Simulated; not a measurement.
# Cr5Ga2, r2SCAN: a self-consistent calculation at fixed positions

Program: an electronic-structure code (development build), plane waves with its own PAW datasets. The cell is a crystal's, with a point defect. It was generated, and needn't be a real material.

## Input

Lengths are in Å, energies in eV and positions fractional. Keys for the starting density, mixing and convergence are left out.

```yaml
crystal:
  lattice:
    - [4.750466, 0.002949, 0.065088]
    - [0.002949, 4.662614, -0.129507]
    - [0.065088, -0.129507, 4.605419]
  atoms:
    - { symbol: Cr, position: [0.210874, 0.006525, 0.51083] }
    - { symbol: Cr, position: [0.515294, 0.741285, 0.936337] }
    - { symbol: Cr, position: [0.694313, 0.022305, 0.495398] }
    - { symbol: Cr, position: [0.490228, 0.213142, 0.96803] }
    - { symbol: Cr, position: [0.967479, 0.459081, 0.256045] }
    - { symbol: Ga, position: [0.993785, 0.995955, 0.994006] }
    - { symbol: Ga, position: [0.501811, 0.52131, 0.482216] }
kpoints:
  mp_grid: { grid: [4, 4, 4], shift: [0.0, 0.0, 0.0] }
magnetization:
  spin_polarized: false
scf:
  occupations: { method: fermi_dirac, width: 0.0529 }
  lower_state_search: "off"
hamiltonian:
  pseudopotentials: { kind: paw }
  xc: r2scan
basis:
  ecutwfc: 500
```

## Result

- Free energy: -24488.6783 eV per cell, -3498.3826 eV per atom (its zero depends on the PAW datasets)
- Energy extrapolated to zero smearing: -24488.6419 eV per cell
- Valence electrons: 96
- k-points at the start of the run: 36
- Spin: not polarised

Electrons near each atom are the smooth valence density's integral over a sphere (radii in Å: Cr 1.40, Ga 1.40). The spheres may overlap, only waves up to 11 Å⁻¹ are summed, and the values aren't ionic charges.

| Atom | Electrons |
|---|---|
| Cr 1 | 13.60 |
| Cr 2 | 13.70 |
| Cr 3 | 13.76 |
| Cr 4 | 13.74 |
| Cr 5 | 13.24 |
| Ga 6 | 12.52 |
| Ga 7 | 12.61 |

Long-wave Fourier components of the smooth valence density, as its integral over the cell times exp(-iG·r), in electrons:

| h k l | d, Å | Re | Im |
|---|---|---|---|
| 1 0 0 | 4.749 | -13.1 | 3.01 |
| 0 1 0 | 4.657 | 14.1 | -3.05 |
| 0 0 1 | 4.599 | -1.51 | -5.07 |
| 0 1 -1 | 3.368 | 5.76 | -11.3 |
| 1 0 1 | 3.351 | 3.57 | -13.3 |
| 1 1 0 | 3.329 | 6.79 | -5.70 |
| 1 -1 0 | 3.321 | 7.06 | 1.12 |
| 1 0 -1 | 3.259 | -1.83 | 14.5 |
| 0 1 1 | 3.184 | -2.92 | 11.9 |
| 1 -1 1 | 2.772 | 1.57 | 7.82 |
| 1 1 -1 | 2.723 | -0.84 | -4.51 |
| 1 1 1 | 2.671 | -3.85 | 8.56 |
| 1 -1 -1 | 2.620 | 2.06 | -8.93 |
| 2 0 0 | 2.374 | 25.4 | -5.71 |

This state isn't known to be the ground state.
